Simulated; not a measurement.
# Mn3ZnN, PBE with spin-orbit coupling: a self-consistent calculation at fixed positions

Program: an electronic-structure code (development build), plane waves with its own PAW datasets. The cell is strained, with displaced atoms. It was generated, and needn't be a real material.

## Input

Lengths are in Å, energies in eV and positions fractional. Keys for the starting density, mixing and convergence are left out.

```yaml
crystal:
  lattice:
    - [3.901449, -0.033277, -0.001735]
    - [-0.033277, 3.962926, 0.020534]
    - [-0.001735, 0.020534, 3.877871]
  atoms:
    - { symbol: Mn, position: [0.954667, 0.428862, 0.439622], spin: 4.5, spin_axis: [0.99996, -0.00853, -0.00044] }
    - { symbol: Mn, position: [0.482473, 0.067805, 0.529743], spin: 4.5, spin_axis: [0.99996, -0.00853, -0.00044] }
    - { symbol: Mn, position: [0.450331, 0.463663, 0.00799], spin: 4.5, spin_axis: [0.99996, -0.00853, -0.00044] }
    - { symbol: Zn, position: [0.978928, 0.972092, 0.997167] }
    - { symbol: "N", position: [0.50218, 0.49462, 0.582342] }
kpoints:
  mp_grid: { grid: [5, 5, 5], shift: [0.5, 0.5, 0.5] }
magnetization:
  noncollinear: true
  spin_orbit: true
scf:
  occupations: { method: gaussian, width: 0.0104 }
hamiltonian:
  pseudopotentials: { kind: paw_fr }
  xc: pbe
basis:
  ecutwfc: 420
```

## Result

- Free energy: -15399.2737 eV per cell, -3079.8547 eV per atom (its zero depends on the PAW datasets)
- Energy extrapolated to zero smearing: -15399.2736 eV per cell
- Valence electrons: 62
- k-points at the start of the run: 125
- Spin: spinor wavefunctions
- Total spin moment of the cell: about (0.0, -0.2, 0.3) μB

Electrons near each atom are the smooth valence density's integral over a sphere (radii in Å: Mn 1.40, Zn 1.40, N 1.02). The spheres may overlap, only waves up to 11 Å⁻¹ are summed, and the values aren't ionic charges. The spin moments are the program's own, under a smooth weight round each atom that overlaps its neighbours', so an atom can show some of a neighbour's spin and they needn't add up to the total.

| Atom | Electrons | Spin moment (x, y, z), μB |
|---|---|---|
| Mn 1 | 14.98 | 0.01, -1.38, 1.92 |
| Mn 2 | 15.33 | 1.32, -0.16, -1.42 |
| Mn 3 | 15.41 | -1.31, 1.34, -0.22 |
| Zn 4 | 11.44 | 0.00, -0.01, 0.01 |
| N 5 | 5.40 | 0.00, 0.05, -0.06 |

Long-wave Fourier components of the smooth valence density, as its integral over the cell times exp(-iG·r), in electrons:

| h k l | d, Å | Re | Im |
|---|---|---|---|
| 0 1 0 | 3.962 | -5.98 | -11.4 |
| 1 0 0 | 3.901 | -6.16 | -0.28 |
| 0 0 1 | 3.878 | -4.62 | -0.70 |
| 1 -1 0 | 2.804 | 2.81 | -3.23 |
| 0 1 1 | 2.786 | -0.46 | 11.4 |
| 0 1 -1 | 2.757 | 1.35 | 3.26 |
| 1 1 0 | 2.757 | 2.55 | 4.07 |
| 1 0 -1 | 2.751 | 1.07 | 2.75 |
| 1 0 1 | 2.749 | 3.16 | -9.85 |
| 1 -1 -1 | 2.281 | 26.7 | 0.77 |
| 1 -1 1 | 2.264 | 29.4 | 6.23 |
| 1 1 1 | 2.254 | 22.8 | 10.9 |
| 1 1 -1 | 2.240 | 27.5 | 7.10 |
| 0 2 0 | 1.981 | 24.1 | 5.68 |

This state isn't known to be the ground state.
